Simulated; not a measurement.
# Rh8Tm2Ga2, a composed functional: a self-consistent calculation at fixed positions

Program: an electronic-structure code (development build), plane waves with its own PAW datasets. The cell is a known structure type with other elements put in, at an estimated volume. It was generated, and needn't be a real material.

## Input

Lengths are in Å, energies in eV and positions fractional. Keys for the starting density, mixing and convergence are left out.

```yaml
crystal:
  lattice:
    - [5.429654, 0.0, 0.0]
    - [-2.714827, 4.702223, 0.0]
    - [0.0, 0.0, 7.571959]
  atoms:
    - { symbol: Rh, position: [0.3333, 0.6667, 0.0] }
    - { symbol: Rh, position: [0.6666, 0.3333, 0.0] }
    - { symbol: Tm, position: [0.0, 0.0, 0.0] }
    - { symbol: Rh, position: [0.5, 0.0, 0.287] }
    - { symbol: Rh, position: [0.5, 0.5, 0.287] }
    - { symbol: Rh, position: [0.0, 0.5, 0.287] }
    - { symbol: Rh, position: [0.0, 0.5, 0.713] }
    - { symbol: Rh, position: [0.5, 0.5, 0.713] }
    - { symbol: Rh, position: [0.5, 0.0, 0.713] }
    - { symbol: Ga, position: [0.3333, 0.6667, 0.5] }
    - { symbol: Ga, position: [0.6666, 0.3333, 0.5] }
    - { symbol: Tm, position: [0.0, 0.0, 0.5] }
kpoints:
  mp_grid: { grid: [4, 4, 3], shift: [0.0, 0.0, 0.0] }
magnetization:
  spin_polarized: false
scf:
  occupations: { method: fermi_dirac }
  lower_state_search: "off"
hamiltonian:
  pseudopotentials: { kind: paw }
  xc:
    exchange: { pbe: { weight: 1.0, kappa: 0.658, mu: 0.1169 } }
    correlation: pbe
basis:
  ecutwfc: 420
```

## Result

- Free energy: -83603.6072 eV per cell, -6966.9673 eV per atom (its zero depends on the PAW datasets)
- Energy extrapolated to zero smearing: -83602.9993 eV per cell
- Valence electrons: 208
- k-points at the start of the run: 14
- Spin: not polarised

Electrons near each atom are the smooth valence density's integral over a sphere (radii in Å: Rh 1.40, Tm 1.40, Ga 1.40). The spheres may overlap, only waves up to 11 Å⁻¹ are summed, and the values aren't ionic charges.

| Atom | Electrons |
|---|---|
| Rh 1 | 16.19 |
| Rh 2 | 16.19 |
| Tm 3 | 20.73 |
| Rh 4 | 16.60 |
| Rh 5 | 16.60 |
| Rh 6 | 16.60 |
| Rh 7 | 16.60 |
| Rh 8 | 16.60 |
| Rh 9 | 16.60 |
| Ga 10 | 13.82 |
| Ga 11 | 13.82 |
| Tm 12 | 20.95 |

Long-wave Fourier components of the smooth valence density, as its integral over the cell times exp(-iG·r), in electrons:

| h k l | d, Å | Re | Im |
|---|---|---|---|
| 0 0 1 | 7.572 | -14.6 | 0.00 |
| 0 1 0 | 4.702 | -14.4 | 0.00 |
| 1 0 0 | 4.702 | -14.4 | -0.01 |
| 1 -1 0 | 4.702 | -14.4 | -0.01 |
| 0 1 1 | 3.995 | 3.42 | 0.00 |
| 0 1 -1 | 3.995 | 3.42 | 0.00 |
| 1 0 1 | 3.995 | 3.42 | 0.00 |
| 1 0 -1 | 3.995 | 3.42 | 0.00 |
| 1 -1 1 | 3.995 | 3.42 | 0.00 |
| 1 -1 -1 | 3.995 | 3.42 | 0.00 |
| 0 0 2 | 3.786 | 13.5 | 0.00 |
| 0 1 2 | 2.949 | 30.4 | 0.00 |
| 0 1 -2 | 2.949 | 30.4 | 0.00 |
| 1 0 2 | 2.949 | 30.4 | -0.01 |

This state isn't known to be the ground state.
